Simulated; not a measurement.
# Zn2As2Lu, PBE: a self-consistent calculation at fixed positions

Program: an electronic-structure code (development build), plane waves with its own PAW datasets. The cell is a known structure type with other elements put in, then strained and with its atoms displaced. It was generated, and needn't be a real material.

## Input

Lengths are in Å, energies in eV and positions fractional. Keys for the starting density, mixing and convergence are left out.

```yaml
crystal:
  lattice:
    - [1.971008, 3.514476, 0.170478]
    - [-2.025192, 3.545759, 0.003329]
    - [0.28297, 0.16988, 7.454351]
  atoms:
    - { symbol: Zn, position: [0.37489, 0.30912, 0.64377] }
    - { symbol: Zn, position: [0.659492, 0.615034, 0.3856] }
    - { symbol: As, position: [0.330235, 0.369479, 0.272015] }
    - { symbol: As, position: [0.744553, 0.622748, 0.747292] }
    - { symbol: Lu, position: [0.031805, 0.972901, 0.002583] }
kpoints:
  mp_grid: { grid: [5, 5, 3], shift: [0.0, 0.5, 0.5] }
magnetization:
  spin_polarized: false
scf:
  occupations: { method: fermi_dirac }
  lower_state_search: "off"
hamiltonian:
  pseudopotentials: { kind: paw }
  xc: pbe
basis:
  ecutwfc: 420
```

## Result

- Free energy: -31084.4611 eV per cell, -6216.8922 eV per atom (its zero depends on the PAW datasets)
- Energy extrapolated to zero smearing: -31084.4212 eV per cell
- Valence electrons: 79
- k-points at the start of the run: 38
- Spin: not polarised

Electrons near each atom are the smooth valence density's integral over a sphere (radii in Å: Zn 1.40, As 1.40, Lu 1.40). The spheres may overlap, only waves up to 11 Å⁻¹ are summed, and the values aren't ionic charges.

| Atom | Electrons |
|---|---|
| Zn 1 | 11.40 |
| Zn 2 | 11.39 |
| As 3 | 14.25 |
| As 4 | 14.29 |
| Lu 5 | 22.74 |

Long-wave Fourier components of the smooth valence density, as its integral over the cell times exp(-iG·r), in electrons:

| h k l | d, Å | Re | Im |
|---|---|---|---|
| 0 0 1 | 7.429 | 5.63 | 1.15 |
| 0 0 2 | 3.715 | -4.25 | 2.30 |
| 1 1 0 | 3.527 | 2.63 | 1.16 |
| 0 1 0 | 3.498 | -7.35 | 0.33 |
| 1 0 0 | 3.444 | 1.15 | -1.09 |
| 1 1 1 | 3.248 | 27.4 | -6.28 |
| 1 0 1 | 3.241 | 15.5 | -1.47 |
| 0 1 -1 | 3.223 | 30.3 | 3.55 |
| 1 1 -1 | 3.128 | 15.5 | 5.72 |
| 0 1 1 | 3.110 | 20.4 | 5.64 |
| 1 0 -1 | 3.019 | 34.1 | -6.55 |
| 1 0 2 | 2.651 | 11.4 | -2.95 |
| 1 1 2 | 2.622 | 37.1 | -3.94 |
| 0 1 -2 | 2.608 | 37.8 | 10.1 |

This state isn't known to be the ground state.
